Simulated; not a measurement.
# MnPt, ωPBEh: a self-consistent calculation at fixed positions

Program: an electronic-structure code (development build), plane waves with its own PAW datasets. The cell is a known structure type with other elements put in, at an estimated volume. It was generated, and needn't be a real material.

## Input

Lengths are in Å, energies in eV and positions fractional. Keys for the starting density, mixing and convergence are left out.

```yaml
crystal:
  lattice:
    - [0.0, 2.419974, 2.419974]
    - [2.419974, 0.0, 2.419974]
    - [2.419974, 2.419974, 0.0]
  atoms:
    - { symbol: Mn, position: [0.0, 0.0, 0.0] }
    - { symbol: Pt, position: [0.25, 0.25, 0.25] }
kpoints:
  mp_grid: { grid: [4, 4, 4], shift: [0, 0, 0] }
magnetization:
  spin_polarized: false
scf:
  occupations: { method: gaussian, width: 0.0666 }
hamiltonian:
  pseudopotentials: { kind: paw }
  xc: wpbeh
basis:
  ecutwfc: 420
```

## Result

The hybrid ran on the mesh above. Its free energy and density were then corrected to a 6×6×6 mesh, by adding the change that a PBE run showed between the two meshes.

- Free energy: -16406.8422 eV per cell, -8203.4211 eV per atom (its zero depends on the PAW datasets)
- Valence electrons: 33
- k-points at the start of the run: 8
- Spin: not polarised

Electrons near each atom are the smooth valence density's integral over a sphere (radii in Å: Mn 1.40, Pt 1.40). The spheres may overlap, only waves up to 11 Å⁻¹ are summed, and the values aren't ionic charges.

| Atom | Electrons |
|---|---|
| Mn 1 | 16.83 |
| Pt 2 | 18.05 |

Long-wave Fourier components of the smooth valence density, as its integral over the cell times exp(-iG·r), in electrons:

| h k l | d, Å | Re | Im |
|---|---|---|---|
| 0 0 1 | 2.794 | 10.0 | -10.1 |
| 0 1 0 | 2.794 | 10.0 | -10.1 |
| 1 0 0 | 2.794 | 10.0 | -10.1 |
| 1 1 1 | 2.794 | 10.0 | 10.1 |
| 0 1 1 | 2.420 | 0.47 | 0.00 |
| 1 0 1 | 2.420 | 0.47 | 0.00 |
| 1 1 0 | 2.420 | 0.47 | 0.00 |
| 0 1 -1 | 1.711 | 10.9 | 0.00 |
| 1 0 -1 | 1.711 | 10.9 | 0.00 |
| 1 1 2 | 1.711 | 10.9 | 0.00 |
| 1 2 1 | 1.711 | 10.9 | 0.00 |
| 1 -1 0 | 1.711 | 10.9 | 0.00 |
| 2 1 1 | 1.711 | 10.9 | 0.00 |
| 0 1 2 | 1.459 | 4.90 | 3.00 |

This state isn't known to be the ground state.
